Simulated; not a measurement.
# F6CdSn, a composed functional: a self-consistent calculation at fixed positions

Program: an electronic-structure code (development build), plane waves with its own PAW datasets. The cell is disordered. It was generated, and needn't be a real material.

## Input

Lengths are in Å, energies in eV and positions fractional. Keys for the starting density, mixing and convergence are left out.

```yaml
crystal:
  lattice:
    - [5.36825, -0.193654, 0.756337]
    - [-1.02944, 4.833346, 1.357577]
    - [-0.787427, 0.819992, 5.42742]
  atoms:
    - { symbol: F, position: [0.707903, 0.574633, 0.837384] }
    - { symbol: F, position: [0.035804, 0.891236, 0.852055] }
    - { symbol: F, position: [0.883028, 0.910183, 0.473373] }
    - { symbol: F, position: [0.920867, 0.334063, 0.145213] }
    - { symbol: F, position: [0.954253, 0.663985, 0.273272] }
    - { symbol: F, position: [0.336118, 0.641348, 0.664447] }
    - { symbol: Cd, position: [0.364707, 0.255748, 0.393463] }
    - { symbol: Sn, position: [0.584789, 0.974347, 0.000192] }
kpoints:
  mp_grid: { grid: [4, 4, 4], shift: [0.0, 0.0, 0.5] }
magnetization:
  spin_polarized: false
scf:
  occupations: { method: fermi_dirac }
  lower_state_search: "off"
hamiltonian:
  pseudopotentials: { kind: paw }
  xc: { exchange: r2scan, correlation: pbe }
basis:
  ecutwfc: 500
```

## Result

- Free energy: -19150.1956 eV per cell, -2393.7744 eV per atom (its zero depends on the PAW datasets)
- Energy extrapolated to zero smearing: -19150.0776 eV per cell
- Valence electrons: 76
- k-points at the start of the run: 32
- Spin: not polarised

Electrons near each atom are the smooth valence density's integral over a sphere (radii in Å: F 0.96, Cd 1.40, Sn 1.40). The spheres may overlap, only waves up to 11 Å⁻¹ are summed, and the values aren't ionic charges.

| Atom | Electrons |
|---|---|
| F 1 | 6.53 |
| F 2 | 6.55 |
| F 3 | 6.48 |
| F 4 | 6.52 |
| F 5 | 6.50 |
| F 6 | 6.56 |
| Cd 7 | 18.17 |
| Sn 8 | 11.62 |

Long-wave Fourier components of the smooth valence density, as its integral over the cell times exp(-iG·r), in electrons:

| h k l | d, Å | Re | Im |
|---|---|---|---|
| 1 0 0 | 5.301 | -2.48 | 1.28 |
| 0 0 1 | 4.996 | -1.80 | -6.55 |
| 0 1 0 | 4.528 | 3.66 | 0.71 |
| 0 1 1 | 4.451 | -12.4 | 8.93 |
| 1 -1 0 | 3.872 | 9.44 | -8.78 |
| 1 0 1 | 3.798 | 0.34 | 12.4 |
| 1 -1 -1 | 3.658 | -13.2 | 4.97 |
| 1 0 -1 | 3.493 | 3.64 | 19.1 |
| 1 1 1 | 3.204 | 6.87 | 2.57 |
| 1 1 0 | 3.131 | -11.0 | 13.6 |
| 0 1 -1 | 2.804 | 18.8 | 5.48 |
| 0 1 2 | 2.749 | 21.3 | -0.78 |
| 1 -1 1 | 2.684 | -21.1 | 7.27 |
| 2 0 0 | 2.651 | 7.35 | 17.5 |

This state isn't known to be the ground state.
